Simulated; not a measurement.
# KOs, PBE: a self-consistent calculation at fixed positions

Program: an electronic-structure code (development build), plane waves with its own PAW datasets. The cell is a known structure type with other elements put in, then strained and with its atoms displaced. It was generated, and needn't be a real material.

## Input

Lengths are in Å, energies in eV and positions fractional. Keys for the starting density, mixing and convergence are left out.

```yaml
crystal:
  lattice:
    - [0.106003, 2.948768, 2.874103]
    - [3.149995, 0.023244, 2.956861]
    - [3.167562, 3.049093, 0.005678]
  atoms:
    - { symbol: K, position: [0.984859, 0.003482, 0.00405] }
    - { symbol: Os, position: [0.458609, 0.495608, 0.493345] }
kpoints:
  mp_grid: { grid: [5, 5, 5], shift: [0.0, 0.5, 0.0] }
magnetization:
  spin_polarized: false
scf:
  occupations: { method: fermi_dirac }
  lower_state_search: "off"
hamiltonian:
  pseudopotentials: { kind: paw }
  xc: pbe
basis:
  ecutwfc: 420
```

## Result

- Free energy: -12915.2308 eV per cell, -6457.6154 eV per atom (its zero depends on the PAW datasets)
- Energy extrapolated to zero smearing: -12915.0999 eV per cell
- Valence electrons: 25
- k-points at the start of the run: 63
- Spin: not polarised

Electrons near each atom are the smooth valence density's integral over a sphere (radii in Å: K 1.40, Os 1.40). The spheres may overlap, only waves up to 11 Å⁻¹ are summed, and the values aren't ionic charges.

| Atom | Electrons |
|---|---|
| K 1 | 8.07 |
| Os 2 | 14.38 |

Long-wave Fourier components of the smooth valence density, as its integral over the cell times exp(-iG·r), in electrons:

| h k l | d, Å | Re | Im |
|---|---|---|---|
| 1 1 1 | 3.509 | -4.15 | -3.09 |
| 0 0 1 | 3.504 | -4.69 | -0.58 |
| 0 1 0 | 3.481 | -4.66 | -0.41 |
| 1 0 0 | 3.352 | -4.22 | -2.06 |
| 0 1 1 | 3.103 | 14.5 | 0.41 |
| 1 0 1 | 2.985 | 13.6 | 3.04 |
| 1 1 0 | 2.911 | 13.3 | 2.86 |
| 1 1 2 | 2.197 | 9.13 | 2.28 |
| 1 2 1 | 2.156 | 8.89 | 2.15 |
| 0 1 -1 | 2.113 | 8.95 | -0.07 |
| 1 -1 0 | 2.108 | 8.78 | 1.70 |
| 1 0 -1 | 2.092 | 8.68 | 1.61 |
| 2 1 1 | 2.056 | 7.62 | 3.49 |
| 1 2 2 | 1.886 | -1.64 | -1.80 |

This state isn't known to be the ground state.
